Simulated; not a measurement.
# Ge8Ba4Al8, PBE: a self-consistent calculation at fixed positions

Program: an electronic-structure code (development build), plane waves with its own PAW datasets. The cell is a slab in vacuum. It was generated, and needn't be a real material.

## Input

Lengths are in Å, energies in eV and positions fractional. Keys for the starting density, mixing and convergence are left out.

```yaml
crystal:
  lattice:
    - [4.288984, 0.0, 0.0]
    - [2.013387, -6.945154, 0.0]
    - [0.0, 0.0, 25.628941]
  atoms:
    - { symbol: Ge, position: [0.372732, 0.30858, 0.03697] }
    - { symbol: Ge, position: [0.247416, 0.474056, 0.195187] }
    - { symbol: Ge, position: [0.200371, 0.625314, 0.353397] }
    - { symbol: Ge, position: [0.103163, 0.802385, 0.50796] }
    - { symbol: Ge, position: [0.627337, 0.803657, 0.078208] }
    - { symbol: Ge, position: [0.540557, 0.960523, 0.237227] }
    - { symbol: Ge, position: [0.453663, 0.129024, 0.390482] }
    - { symbol: Ge, position: [0.347805, 0.281233, 0.551129] }
    - { symbol: Ba, position: [0.935309, 0.144819, 0.139169] }
    - { symbol: Ba, position: [0.826217, 0.314662, 0.292177] }
    - { symbol: Ba, position: [0.754132, 0.469535, 0.452206] }
    - { symbol: Ba, position: [0.668664, 0.610315, 0.607332] }
    - { symbol: Al, position: [0.757528, 0.538691, 0.019206] }
    - { symbol: Al, position: [0.654717, 0.675485, 0.180194] }
    - { symbol: Al, position: [0.602093, 0.824374, 0.331487] }
    - { symbol: Al, position: [0.524968, 0.993224, 0.486504] }
    - { symbol: Al, position: [0.211507, 0.597425, 0.097415] }
    - { symbol: Al, position: [0.118756, 0.750669, 0.256331] }
    - { symbol: Al, position: [0.992972, 0.93719, 0.411538] }
    - { symbol: Al, position: [0.993618, 0.077517, 0.56437] }
kpoints:
  mp_grid: { grid: [5, 3, 1], shift: [0.5, 0.0, 0.0] }
magnetization:
  spin_polarized: false
scf:
  occupations: { method: fermi_dirac }
  lower_state_search: "off"
hamiltonian:
  pseudopotentials: { kind: paw }
  xc: pbe
basis:
  ecutwfc: 420
```

## Result

- Free energy: -62461.9582 eV per cell, -3123.0979 eV per atom (its zero depends on the PAW datasets)
- Energy extrapolated to zero smearing: -62461.8261 eV per cell
- Valence electrons: 176
- k-points at the start of the run: 8
- Spin: not polarised

Electrons near each atom are the smooth valence density's integral over a sphere (radii in Å: Ge 1.40, Ba 1.40, Al 1.40). The spheres may overlap, only waves up to 11 Å⁻¹ are summed, and the values aren't ionic charges.

| Atom | Electrons |
|---|---|
| Ge 1 | 12.79 |
| Ge 2 | 13.13 |
| Ge 3 | 13.06 |
| Ge 4 | 13.14 |
| Ge 5 | 13.00 |
| Ge 6 | 13.10 |
| Ge 7 | 13.08 |
| Ge 8 | 12.98 |
| Ba 9 | 7.35 |
| Ba 10 | 7.34 |
| Ba 11 | 7.35 |
| Ba 12 | 7.33 |
| Al 13 | 1.94 |
| Al 14 | 2.13 |
| Al 15 | 2.15 |
| Al 16 | 2.16 |
| Al 17 | 2.13 |
| Al 18 | 2.18 |
| Al 19 | 2.15 |
| Al 20 | 2.08 |

Long-wave Fourier components of the smooth valence density, as its integral over the cell times exp(-iG·r), in electrons:

| h k l | d, Å | Re | Im |
|---|---|---|---|
| 0 0 1 | 25.629 | -31.0 | -76.2 |
| 0 0 2 | 12.815 | 23.0 | -21.4 |
| 0 0 3 | 8.543 | -9.14 | -3.68 |
| 0 1 0 | 6.945 | -8.75 | -1.67 |
| 0 1 1 | 6.703 | -0.32 | -4.52 |
| 0 1 -1 | 6.703 | -2.70 | -1.37 |
| 0 0 4 | 6.407 | 4.76 | -24.5 |
| 0 1 2 | 6.106 | -1.49 | 0.86 |
| 0 1 -2 | 6.106 | -2.26 | -9.51 |
| 0 1 3 | 5.389 | -4.19 | -7.63 |
| 0 1 -3 | 5.389 | -10.4 | -0.37 |
| 0 0 5 | 5.126 | 12.0 | -0.82 |
| 0 1 4 | 4.709 | 5.14 | -0.78 |
| 0 1 -4 | 4.709 | 4.28 | -3.44 |

This state isn't known to be the ground state.
